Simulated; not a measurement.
# NiAu3N, PBEsol: a self-consistent calculation at fixed positions

Program: an electronic-structure code (development build), plane waves with its own PAW datasets. The cell is a known structure type with other elements put in, at an estimated volume. It was generated, and needn't be a real material.

## Input

Lengths are in Å, energies in eV and positions fractional. Keys for the starting density, mixing and convergence are left out.

```yaml
crystal:
  lattice:
    - [4.177301, 0.0, 0.0]
    - [0.0, 4.177301, 0.0]
    - [0.0, 0.0, 4.177301]
  atoms:
    - { symbol: Ni, position: [0.0, 0.0, 0.0] }
    - { symbol: Au, position: [0.0, 0.5, 0.5] }
    - { symbol: Au, position: [0.5, 0.0, 0.5] }
    - { symbol: Au, position: [0.5, 0.5, 0.0] }
    - { symbol: "N", position: [0.5, 0.5, 0.5] }
kpoints:
  mp_grid: { grid: [4, 4, 4], shift: [0.5, 0.5, 0.5] }
magnetization:
  spin_polarized: false
scf:
  occupations: { method: fermi_dirac, width: 0.1407 }
  lower_state_search: "off"
hamiltonian:
  pseudopotentials: { kind: paw }
  xc: pbesol
basis:
  ecutwfc: 420
```

## Result

- Free energy: -45200.2909 eV per cell, -9040.0582 eV per atom (its zero depends on the PAW datasets)
- Energy extrapolated to zero smearing: -45200.2379 eV per cell
- Valence electrons: 80
- k-points at the start of the run: 4
- Spin: not polarised

Electrons near each atom are the smooth valence density's integral over a sphere (radii in Å: Ni 1.38, Au 1.40, N 1.02). The spheres may overlap, only waves up to 11 Å⁻¹ are summed, and the values aren't ionic charges.

| Atom | Electrons |
|---|---|
| Ni 1 | 17.23 |
| Au 2 | 18.03 |
| Au 3 | 18.03 |
| Au 4 | 18.03 |
| N 5 | 5.08 |

Long-wave Fourier components of the smooth valence density, as its integral over the cell times exp(-iG·r), in electrons:

| h k l | d, Å | Re | Im |
|---|---|---|---|
| 0 0 1 | 4.177 | -3.07 | 0.00 |
| 0 1 0 | 4.177 | -3.07 | 0.00 |
| 1 0 0 | 4.177 | -3.07 | 0.00 |
| 0 1 1 | 2.954 | 5.17 | 0.00 |
| 0 1 -1 | 2.954 | 5.17 | 0.00 |
| 1 0 1 | 2.954 | 5.17 | 0.00 |
| 1 0 -1 | 2.954 | 5.17 | 0.00 |
| 1 1 0 | 2.954 | 5.17 | 0.00 |
| 1 -1 0 | 2.954 | 5.17 | 0.00 |
| 1 1 1 | 2.412 | 37.2 | 0.00 |
| 1 1 -1 | 2.412 | 37.2 | 0.00 |
| 1 -1 1 | 2.412 | 37.2 | 0.00 |
| 1 -1 -1 | 2.412 | 37.2 | 0.00 |
| 0 0 2 | 2.089 | 35.8 | 0.00 |

This state isn't known to be the ground state.
